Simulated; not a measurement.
# AgNO2, a composed functional: a self-consistent calculation at fixed positions

Program: an electronic-structure code (development build), plane waves with its own PAW datasets. The cell is a known structure type with other elements put in, at an estimated volume. It was generated, and needn't be a real material.

## Input

Lengths are in Å, energies in eV and positions fractional. Keys for the starting density, mixing and convergence are left out.

```yaml
crystal:
  lattice:
    - [3.051939, 0.0, 0.0]
    - [-1.525969, 2.643058, 0.0]
    - [-1.525969, 0.881016, 5.495055]
  atoms:
    - { symbol: Ag, position: [0.0, 0.0, 0.0] }
    - { symbol: "N", position: [0.5, 0.5, 0.5] }
    - { symbol: O, position: [0.1091, 0.8909, 0.3273] }
    - { symbol: O, position: [0.8909, 0.1091, 0.6727] }
kpoints:
  mp_grid: { grid: [5, 5, 2], shift: [0, 0, 0] }
magnetization:
  spin_polarized: false
scf:
  occupations: { method: fermi_dirac, width: 0.0721 }
hamiltonian:
  pseudopotentials: { kind: paw }
  xc:
    exchange: hjs_pbesol
    correlation: pbesol
    exx: { coeff: 0.329, omega: 0.237 }
basis:
  ecutwfc: 420
```

## Result

The hybrid ran on the mesh above. Its free energy and density were then corrected to a 7×7×4 mesh, by adding the change that a PBEsol run showed between the two meshes.

- Free energy: -9043.7713 eV per cell, -2260.9428 eV per atom (its zero depends on the PAW datasets)
- Valence electrons: 36
- k-points at the start of the run: 18
- Spin: not polarised

Electrons near each atom are the smooth valence density's integral over a sphere (radii in Å: Ag 1.40, N 1.02, O 0.95). The spheres may overlap, only waves up to 11 Å⁻¹ are summed, and the values aren't ionic charges.

| Atom | Electrons |
|---|---|
| Ag 1 | 18.98 |
| N 2 | 4.01 |
| O 3 | 5.55 |
| O 4 | 5.55 |

Long-wave Fourier components of the smooth valence density, as the integral over the cell of the density times exp(-iG·r), in electrons:

| h k l | d, Å | Re | Im |
|---|---|---|---|
| 0 0 1 | 5.495 | 7.20 | 0.00 |
| 0 0 2 | 2.748 | 9.97 | 0.00 |
| 1 -1 -1 | 2.610 | 14.7 | 0.00 |
| 0 1 0 | 2.610 | 14.7 | 0.00 |
| 1 0 0 | 2.610 | 14.7 | 0.00 |
| 0 1 1 | 2.517 | 14.9 | 0.00 |
| 1 0 -1 | 2.517 | 14.9 | 0.00 |
| 1 -1 0 | 2.517 | 14.9 | 0.00 |
| 1 0 1 | 2.225 | 5.51 | 0.00 |
| 1 -1 -2 | 2.225 | 5.51 | 0.00 |
| 0 1 -1 | 2.225 | 5.51 | 0.00 |
| 0 1 2 | 2.062 | 1.01 | 0.00 |
| 1 0 -2 | 2.062 | 1.01 | 0.00 |
| 1 -1 1 | 2.062 | 1.01 | 0.00 |

This state isn't known to be the ground state.
